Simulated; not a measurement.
# RbLuO2, a composed functional: a self-consistent calculation at fixed positions

Program: an electronic-structure code (development build), plane waves with its own PAW datasets. The cell matches entry 1528053 of the Crystallography Open Database, at 0.988 times its volume per atom.

## Input

Lengths are in Å, energies in eV and positions fractional. Keys for the starting density, mixing and convergence are left out.

```yaml
crystal:
  lattice:
    - [3.386816, 0.0, 0.0]
    - [-1.693408, 2.933072, 0.0]
    - [0.0, -1.955378, 6.358578]
  atoms:
    - { symbol: Rb, position: [0.0, 0.0, 0.0] }
    - { symbol: Lu, position: [0.5, 0.0, 0.5] }
    - { symbol: O, position: [0.223, 0.446, 0.669] }
    - { symbol: O, position: [0.777, 0.554, 0.331] }
kpoints:
  mp_grid: { grid: [6, 6, 3], shift: [0.0, 0.0, 0.5] }
magnetization:
  spin_polarized: false
scf:
  occupations: { method: fermi_dirac }
  lower_state_search: "off"
hamiltonian:
  pseudopotentials: { kind: paw }
  xc: { exchange: r2scan, correlation: pbesol }
basis:
  ecutwfc: 500
```

## Result

- Free energy: -19186.7563 eV per cell, -4796.6891 eV per atom (its zero depends on the PAW datasets)
- Energy extrapolated to zero smearing: -19186.7563 eV per cell
- Valence electrons: 46
- k-points at the start of the run: 34
- Spin: not polarised

Electrons near each atom are the smooth valence density's integral over a sphere (radii in Å: Rb 1.40, Lu 1.40, O 0.95). The spheres may overlap, only waves up to 11 Å⁻¹ are summed, and the values aren't ionic charges.

| Atom | Electrons |
|---|---|
| Rb 1 | 7.55 |
| Lu 2 | 23.16 |
| O 3 | 5.77 |
| O 4 | 5.77 |

Long-wave Fourier components of the smooth valence density, as its integral over the cell times exp(-iG·r), in electrons:

| h k l | d, Å | Re | Im |
|---|---|---|---|
| 0 0 1 | 6.359 | -20.9 | 0.00 |
| 0 0 2 | 3.179 | 17.2 | 0.00 |
| 1 0 0 | 2.899 | -11.3 | 0.00 |
| 1 -1 0 | 2.899 | -11.3 | 0.00 |
| 0 1 -1 | 2.899 | -11.3 | 0.00 |
| 1 0 -1 | 2.804 | 12.0 | 0.00 |
| 1 -1 1 | 2.804 | 12.0 | 0.00 |
| 0 1 0 | 2.804 | 12.0 | 0.00 |
| 1 0 1 | 2.498 | 24.8 | 0.00 |
| 1 -1 -1 | 2.498 | 24.8 | 0.00 |
| 0 1 -2 | 2.498 | 24.8 | 0.00 |
| 1 0 -2 | 2.325 | -6.26 | 0.00 |
| 1 -1 2 | 2.325 | -6.26 | 0.00 |
| 0 1 1 | 2.325 | -6.26 | 0.00 |

This state isn't known to be the ground state.
